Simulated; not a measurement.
# Al4C3, r2SCAN: a self-consistent calculation at fixed positions

Program: an electronic-structure code (development build), plane waves with its own PAW datasets. The cell is strained, with displaced atoms. It was generated, and needn't be a real material.

## Input

Lengths are in Å, energies in eV and positions fractional. Keys for the starting density, mixing and convergence are left out.

```yaml
crystal:
  lattice:
    - [-0.020845, -1.674518, 2.854947]
    - [0.665595, -1.54648, -2.859612]
    - [8.435718, -0.000958, -0.062561]
  atoms:
    - { symbol: Al, position: [0.291054, 0.586743, 0.117611] }
    - { symbol: C, position: [0.21988, 0.432133, 0.341284] }
    - { symbol: Al, position: [0.866526, 0.755232, 0.383113] }
    - { symbol: Al, position: [0.703164, 0.412266, 0.887439] }
    - { symbol: C, position: [0.766526, 0.552545, 0.649373] }
    - { symbol: C, position: [0.998771, 0.00777, 0.002079] }
    - { symbol: Al, position: [0.11618, 0.262966, 0.610046] }
kpoints:
  mp_grid: { grid: [6, 6, 3], shift: [0.5, 0.0, 0.5] }
magnetization:
  spin_polarized: false
scf:
  occupations: { method: methfessel_paxton, width: 0.0658 }
  lower_state_search: "off"
hamiltonian:
  pseudopotentials: { kind: paw }
  xc: r2scan
basis:
  ecutwfc: 500
```

## Result

- Free energy: -2917.9525 eV per cell, -416.8504 eV per atom (its zero depends on the PAW datasets)
- Energy extrapolated to zero smearing: -2917.9525 eV per cell
- Valence electrons: 24
- k-points at the start of the run: 54
- Spin: not polarised

Electrons near each atom are the smooth valence density's integral over a sphere (radii in Å: Al 1.40, C 1.06). The spheres may overlap, only waves up to 11 Å⁻¹ are summed, and the values aren't ionic charges.

| Atom | Electrons |
|---|---|
| Al 1 | 2.94 |
| C 2 | 4.26 |
| Al 3 | 3.17 |
| Al 4 | 2.74 |
| C 5 | 4.20 |
| C 6 | 3.98 |
| Al 7 | 3.15 |

Long-wave Fourier components of the smooth valence density, as its integral over the cell times exp(-iG·r), in electrons:

| h k l | d, Å | Re | Im |
|---|---|---|---|
| 0 0 1 | 8.203 | -0.67 | -0.31 |
| 0 0 2 | 4.101 | 1.37 | -0.23 |
| 1 -1 0 | 2.855 | 3.91 | 0.21 |
| 0 1 1 | 2.840 | 3.80 | -0.05 |
| 1 0 0 | 2.832 | 3.45 | 0.05 |
| 1 -1 -1 | 2.811 | -2.84 | 0.32 |
| 0 1 0 | 2.778 | -2.73 | -0.36 |
| 1 0 1 | 2.773 | -2.59 | -0.32 |
| 0 0 3 | 2.734 | 6.96 | 0.38 |
| 0 1 2 | 2.598 | 4.84 | 0.15 |
| 1 -1 1 | 2.595 | 4.83 | 0.09 |
| 1 0 -1 | 2.591 | 5.08 | 0.09 |
| 1 -1 -2 | 2.498 | 4.87 | -0.12 |
| 0 1 -1 | 2.463 | 4.83 | -0.01 |

This state isn't known to be the ground state.
